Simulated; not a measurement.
# Ag4Ta2S8Sn2, a composed functional: a self-consistent calculation at fixed positions

Program: an electronic-structure code (development build), plane waves with its own PAW datasets. The cell is a known structure type with other elements put in, then strained and with its atoms displaced. It was generated, and needn't be a real material.

## Input

Lengths are in Å, energies in eV and positions fractional. Keys for the starting density, mixing and convergence are left out.

```yaml
crystal:
  lattice:
    - [-7.547257, -0.000317, -0.003465]
    - [0.002542, 0.001335, 5.534994]
    - [0.001657, 9.174886, 2.769711]
  atoms:
    - { symbol: Ag, position: [0.770669, 0.804725, 0.224877] }
    - { symbol: Ag, position: [0.227444, 0.056386, 0.791597] }
    - { symbol: Ta, position: [0.748587, 0.262893, 0.220453] }
    - { symbol: Ta, position: [0.283778, 0.510271, 0.802771] }
    - { symbol: S, position: [0.746427, 0.431834, 0.423474] }
    - { symbol: S, position: [0.227917, 0.88261, 0.571498] }
    - { symbol: Sn, position: [0.748392, 0.838497, 0.641571] }
    - { symbol: Sn, position: [0.25057, 0.478609, 0.373514] }
    - { symbol: S, position: [0.744559, 0.639022, 0.00925] }
    - { symbol: S, position: [0.263332, 0.647901, 0.989509] }
    - { symbol: Ag, position: [0.996685, 0.394184, 0.999442] }
    - { symbol: Ag, position: [0.495427, 0.362995, 0.996531] }
    - { symbol: S, position: [0.99061, 0.055321, 0.196692] }
    - { symbol: S, position: [0.991051, 0.241971, 0.772847] }
    - { symbol: S, position: [0.521271, 0.05751, 0.203611] }
    - { symbol: S, position: [0.51182, 0.274462, 0.777674] }
kpoints:
  mp_grid: { grid: [3, 4, 2], shift: [0.0, 0.0, 0.5] }
magnetization:
  spin_polarized: false
scf:
  occupations: { method: fermi_dirac }
  lower_state_search: "off"
hamiltonian:
  pseudopotentials: { kind: paw }
  xc: { exchange: r2scan, correlation: pbe }
basis:
  ecutwfc: 500
```

## Result

- Free energy: -69620.1090 eV per cell, -4351.2568 eV per atom (its zero depends on the PAW datasets)
- Energy extrapolated to zero smearing: -69619.9849 eV per cell
- Valence electrons: 178
- k-points at the start of the run: 12
- Spin: not polarised

Electrons near each atom are the smooth valence density's integral over a sphere (radii in Å: Ag 1.40, Ta 1.40, S 1.32, Sn 1.40). The spheres may overlap, only waves up to 11 Å⁻¹ are summed, and the values aren't ionic charges.

| Atom | Electrons |
|---|---|
| Ag 1 | 18.69 |
| Ag 2 | 18.65 |
| Ta 3 | 11.85 |
| Ta 4 | 11.68 |
| S 5 | 5.38 |
| S 6 | 5.22 |
| Sn 7 | 11.78 |
| Sn 8 | 11.78 |
| S 9 | 5.54 |
| S 10 | 5.78 |
| Ag 11 | 18.48 |
| Ag 12 | 18.77 |
| S 13 | 5.92 |
| S 14 | 5.64 |
| S 15 | 5.95 |
| S 16 | 5.65 |

Long-wave Fourier components of the smooth valence density, as its integral over the cell times exp(-iG·r), in electrons:

| h k l | d, Å | Re | Im |
|---|---|---|---|
| 0 0 1 | 9.174 | 38.7 | 0.78 |
| 1 0 0 | 7.547 | 2.23 | 1.97 |
| 1 0 -1 | 5.829 | -41.2 | -0.10 |
| 1 0 1 | 5.828 | 39.9 | -3.76 |
| 0 1 1 | 5.300 | -14.7 | -16.9 |
| 0 1 0 | 5.298 | -17.0 | -18.2 |
| 0 0 2 | 4.587 | -16.9 | 4.31 |
| 1 -1 -1 | 4.339 | -11.6 | -14.3 |
| 1 -1 0 | 4.338 | 19.1 | 5.19 |
| 1 1 1 | 4.335 | 15.7 | -2.79 |
| 1 1 0 | 4.335 | -10.7 | 11.4 |
| 0 1 2 | 4.105 | -24.7 | -32.0 |
| 0 1 -1 | 4.103 | -24.4 | -30.0 |
| 1 0 -2 | 3.920 | -36.5 | -3.64 |

This state isn't known to be the ground state.
